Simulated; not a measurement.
# S4GaInCd, a composed functional: a self-consistent calculation at fixed positions

Program: an electronic-structure code (development build), plane waves with its own PAW datasets. The cell is disordered. It was generated, and needn't be a real material.

## Input

Lengths are in Å, energies in eV and positions fractional. Keys for the starting density, mixing and convergence are left out.

```yaml
crystal:
  lattice:
    - [5.14817, -0.080806, -0.178665]
    - [0.451284, 6.156086, -0.115818]
    - [-0.744848, -1.134322, 5.874876]
  atoms:
    - { symbol: S, position: [0.096239, 0.304694, 0.270428] }
    - { symbol: S, position: [0.972741, 0.856495, 0.160486] }
    - { symbol: Ga, position: [0.961768, 0.724313, 0.627267] }
    - { symbol: In, position: [0.560925, 0.509845, 0.13366] }
    - { symbol: Cd, position: [0.480461, 0.991967, 0.85211] }
    - { symbol: S, position: [0.490333, 0.993169, 0.354944] }
    - { symbol: S, position: [0.479453, 0.497339, 0.621341] }
kpoints:
  mp_grid: { grid: [4, 3, 3], shift: [0.0, 0.5, 0.0] }
magnetization:
  spin_polarized: false
scf:
  occupations: { method: fermi_dirac, width: 0.0181 }
  lower_state_search: "off"
hamiltonian:
  pseudopotentials: { kind: paw }
  xc: { exchange: r2scan, correlation: pbesol }
basis:
  ecutwfc: 500
```

## Result

- Free energy: -21323.9637 eV per cell, -3046.2805 eV per atom (its zero depends on the PAW datasets)
- Energy extrapolated to zero smearing: -21323.9606 eV per cell
- Valence electrons: 70
- k-points at the start of the run: 19
- Spin: not polarised

Electrons near each atom are the smooth valence density's integral over a sphere (radii in Å: S 1.32, Ga 1.40, In 1.40, Cd 1.40). The spheres may overlap, only waves up to 11 Å⁻¹ are summed, and the values aren't ionic charges.

| Atom | Electrons |
|---|---|
| S 1 | 4.97 |
| S 2 | 5.01 |
| Ga 3 | 11.52 |
| In 4 | 11.13 |
| Cd 5 | 18.44 |
| S 6 | 4.99 |
| S 7 | 5.09 |

Long-wave Fourier components of the smooth valence density, as its integral over the cell times exp(-iG·r), in electrons:

| h k l | d, Å | Re | Im |
|---|---|---|---|
| 0 1 0 | 6.027 | 6.28 | 12.3 |
| 0 0 1 | 5.826 | 5.23 | 4.94 |
| 1 0 0 | 5.088 | -16.5 | 1.83 |
| 0 1 -1 | 4.709 | 15.4 | -16.5 |
| 1 0 -1 | 4.143 | -16.3 | 5.54 |
| 1 1 0 | 3.939 | -12.2 | 4.04 |
| 1 -1 0 | 3.840 | -2.40 | -12.5 |
| 0 1 1 | 3.810 | -2.10 | 7.46 |
| 1 1 -1 | 3.721 | 7.18 | 5.37 |
| 1 0 1 | 3.583 | -13.9 | -3.86 |
| 1 -1 1 | 3.241 | 3.43 | -11.9 |
| 1 -1 -1 | 3.172 | -9.50 | 16.9 |
| 0 2 0 | 3.014 | 14.7 | 2.21 |
| 1 1 1 | 2.941 | -6.94 | -21.0 |

This state isn't known to be the ground state.
